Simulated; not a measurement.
# Cl2Li2, a composed functional: a self-consistent calculation at fixed positions

Program: an electronic-structure code (development build), plane waves with its own PAW datasets. The cell is a known structure type with other elements put in, at an estimated volume. It was generated, and needn't be a real material.

## Input

Lengths are in Å, energies in eV and positions fractional. Keys for the starting density, mixing and convergence are left out.

```yaml
crystal:
  lattice:
    - [3.273306, 0.0, 0.0]
    - [-1.636653, 2.83477, 0.0]
    - [-1.636653, 0.944923, 8.391398]
  atoms:
    - { symbol: Cl, position: [0.3914, 0.6086, 0.1742] }
    - { symbol: Cl, position: [0.6086, 0.3914, 0.8258] }
    - { symbol: Li, position: [0.2137, 0.7863, 0.6411] }
    - { symbol: Li, position: [0.7863, 0.2137, 0.3589] }
kpoints:
  mp_grid: { grid: [4, 4, 1], shift: [0, 0, 0] }
magnetization:
  spin_polarized: false
scf:
  occupations: { method: gaussian, width: 0.0263 }
hamiltonian:
  pseudopotentials: { kind: paw }
  xc:
    exchange: hjs_pbesol
    correlation: pbesol
    exx: { coeff: 0.262, omega: 0.296 }
basis:
  ecutwfc: 420
```

## Result

The hybrid ran on the mesh above. Its free energy and density were then corrected to a 6×6×2 mesh, by adding the change that a PBEsol run showed between the two meshes.

- Free energy: -2545.2418 eV per cell, -636.3105 eV per atom (its zero depends on the PAW datasets)
- Valence electrons: 20
- k-points at the start of the run: 7
- Spin: not polarised

Electrons near each atom are the smooth valence density's integral over a sphere (radii in Å: Cl 1.28, Li 1.40). The spheres may overlap, only waves up to 11 Å⁻¹ are summed, and the values aren't ionic charges.

| Atom | Electrons |
|---|---|
| Cl 1 | 6.15 |
| Cl 2 | 6.15 |
| Li 3 | 2.70 |
| Li 4 | 2.70 |

Long-wave Fourier components of the smooth valence density, as its integral over the cell times exp(-iG·r), in electrons:

| h k l | d, Å | Re | Im |
|---|---|---|---|
| 0 0 1 | 8.391 | 2.73 | 0.00 |
| 0 0 2 | 4.196 | -7.13 | 0.00 |
| 1 0 0 | 2.817 | -4.20 | 0.00 |
| 0 1 0 | 2.817 | -4.20 | 0.00 |
| 1 -1 -1 | 2.817 | -4.17 | 0.00 |
| 0 0 3 | 2.797 | -2.87 | 0.00 |
| 1 0 -1 | 2.765 | -1.78 | 0.00 |
| 0 1 1 | 2.765 | -1.78 | 0.00 |
| 1 -1 0 | 2.765 | -1.79 | 0.00 |
| 1 0 1 | 2.585 | -2.75 | 0.00 |
| 1 -1 -2 | 2.585 | -2.72 | 0.00 |
| 0 1 -1 | 2.585 | -2.75 | 0.00 |
| 1 0 -2 | 2.470 | 7.76 | 0.00 |
| 1 -1 1 | 2.470 | 7.73 | 0.00 |

This state isn't known to be the ground state.
